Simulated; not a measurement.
# CaF6Ti, r2SCAN: a self-consistent calculation at fixed positions

Program: an electronic-structure code (development build), plane waves with its own PAW datasets. The cell is strained, with displaced atoms. It was generated, and needn't be a real material.

## Input

Lengths are in Å, energies in eV and positions fractional. Keys for the starting density, mixing and convergence are left out.

```yaml
crystal:
  lattice:
    - [3.000676, 1.736742, 4.890974]
    - [-2.985381, 1.718025, 4.888225]
    - [-3.009238, -5.188193, -0.00255]
  atoms:
    - { symbol: Ca, position: [0.013685, 0.48731, 0.502898] }
    - { symbol: F, position: [0.468972, 0.732727, 0.243696] }
    - { symbol: F, position: [0.928379, 0.224443, 0.718225] }
    - { symbol: F, position: [0.947356, 0.24625, 0.220637] }
    - { symbol: F, position: [0.539865, 0.266176, 0.770342] }
    - { symbol: F, position: [0.036223, 0.768614, 0.771302] }
    - { symbol: F, position: [0.026943, 0.778393, 0.259026] }
    - { symbol: Ti, position: [0.998432, 0.004462, 0.995219] }
kpoints:
  mp_grid: { grid: [4, 4, 4], shift: [0.0, 0.5, 0.5] }
magnetization:
  spin_polarized: false
scf:
  occupations: { method: fermi_dirac, width: 0.0353 }
  lower_state_search: "off"
hamiltonian:
  pseudopotentials: { kind: paw }
  xc: r2scan
basis:
  ecutwfc: 500
```

## Result

- Free energy: -9197.2298 eV per cell, -1149.6537 eV per atom (its zero depends on the PAW datasets)
- Energy extrapolated to zero smearing: -9197.2298 eV per cell
- Valence electrons: 64
- k-points at the start of the run: 32
- Spin: not polarised

Electrons near each atom are the smooth valence density's integral over a sphere (radii in Å: Ca 1.40, F 0.96, Ti 1.40). The spheres may overlap, only waves up to 11 Å⁻¹ are summed, and the values aren't ionic charges.

| Atom | Electrons |
|---|---|
| Ca 1 | 8.42 |
| F 2 | 6.72 |
| F 3 | 6.74 |
| F 4 | 6.73 |
| F 5 | 6.74 |
| F 6 | 6.72 |
| F 7 | 6.72 |
| Ti 8 | 11.52 |

Long-wave Fourier components of the smooth valence density, as its integral over the cell times exp(-iG·r), in electrons:

| h k l | d, Å | Re | Im |
|---|---|---|---|
| 1 0 -1 | 4.900 | 4.27 | 0.51 |
| 1 1 0 | 4.889 | 16.4 | 0.62 |
| 0 0 1 | 4.883 | 3.16 | 0.24 |
| 0 1 0 | 4.874 | 3.42 | -0.86 |
| 0 1 1 | 4.238 | 27.6 | 0.96 |
| 1 1 -1 | 4.231 | 28.3 | -1.04 |
| 1 0 0 | 4.226 | 27.1 | 2.15 |
| 1 0 -2 | 2.999 | 1.50 | 0.04 |
| 2 1 -1 | 2.998 | 4.04 | -2.04 |
| 1 -1 -1 | 2.993 | 1.43 | -0.88 |
| 1 1 1 | 2.992 | 1.74 | 2.18 |
| 1 2 0 | 2.990 | 3.81 | -0.76 |
| 0 1 -1 | 2.983 | 1.45 | -0.28 |
| 1 -1 -2 | 2.558 | -1.46 | 0.41 |

This state isn't known to be the ground state.
